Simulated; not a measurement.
# O3PdSr2, PBE: a self-consistent calculation at fixed positions

Program: an electronic-structure code (development build), plane waves with its own PAW datasets. The cell is a slab in vacuum. It was generated, and needn't be a real material.

## Input

Lengths are in Å, energies in eV and positions fractional. Keys for the starting density, mixing and convergence are left out.

```yaml
crystal:
  lattice:
    - [6.931419, 0.0, 0.0]
    - [1.14618, -3.80497, 0.0]
    - [0.0, 0.0, 19.82481964]
  atoms:
    - { symbol: O, position: [0.032562, 0.465274, 0.44970863] }
    - { symbol: Pd, position: [0.050222, 0.942427, 0.46151656] }
    - { symbol: O, position: [0.74161, 0.153091, 0.49110011] }
    - { symbol: O, position: [0.296767, 0.774319, 0.42875548] }
    - { symbol: Sr, position: [0.359191, 0.340565, 0.52319698] }
    - { symbol: Sr, position: [0.874219, 0.568648, 0.57124452] }
kpoints:
  mp_grid: { grid: [3, 5, 1], shift: [0.5, 0.0, 0.0] }
magnetization:
  spin_polarized: true
scf:
  occupations: { method: fermi_dirac, width: 0.0473 }
hamiltonian:
  pseudopotentials: { kind: paw }
  xc: pbe
efield:
  axis: 3
  dipole_correction: true
basis:
  ecutwfc: 420
```

## Result

- Free energy: -15760.5322 eV per cell, -2626.7554 eV per atom (its zero depends on the PAW datasets)
- Energy extrapolated to zero smearing: -15760.5135 eV per cell
- Valence electrons: 56
- k-points at the start of the run: 8
- Spin: collinear
- Total spin moment of the cell: about 1.0 μB

Electrons near each atom are the smooth valence density's integral over a sphere (radii in Å: O 0.95, Pd 1.40, Sr 1.40). The spheres may overlap, only waves up to 11 Å⁻¹ are summed, and the values aren't ionic charges. The spin moments are the program's own, from other spheres that don't overlap.

| Atom | Electrons | Spin moment, μB |
|---|---|---|
| O 1 | 5.60 | 0.09 |
| Pd 2 | 17.89 | 0.27 |
| O 3 | 5.48 | 0.07 |
| O 4 | 5.58 | 0.31 |
| Sr 5 | 8.06 | 0.00 |
| Sr 6 | 8.04 | 0.00 |

Long-wave Fourier components of the smooth valence density, as its integral over the cell times exp(-iG·r), in electrons:

| h k l | d, Å | Re | Im |
|---|---|---|---|
| 0 0 1 | 19.825 | -52.7 | -3.57 |
| 0 0 2 | 9.912 | 43.8 | 7.26 |
| 1 0 0 | 6.637 | 19.5 | -6.42 |
| 0 0 3 | 6.608 | -31.7 | -10.7 |
| 1 0 1 | 6.293 | -23.4 | 3.12 |
| 1 0 -1 | 6.293 | -13.3 | 9.00 |
| 1 0 2 | 5.515 | 23.8 | 0.95 |
| 1 0 -2 | 5.515 | 6.15 | -11.0 |
| 0 0 4 | 4.956 | 18.9 | 13.2 |
| 1 0 3 | 4.683 | -20.7 | -5.55 |
| 1 0 -3 | 4.683 | 0.26 | 12.4 |
| 1 0 4 | 3.971 | 14.7 | 10.2 |
| 1 0 -4 | 3.971 | -4.79 | -13.2 |
| 0 0 5 | 3.965 | -7.68 | -14.3 |

This state isn't known to be the ground state.
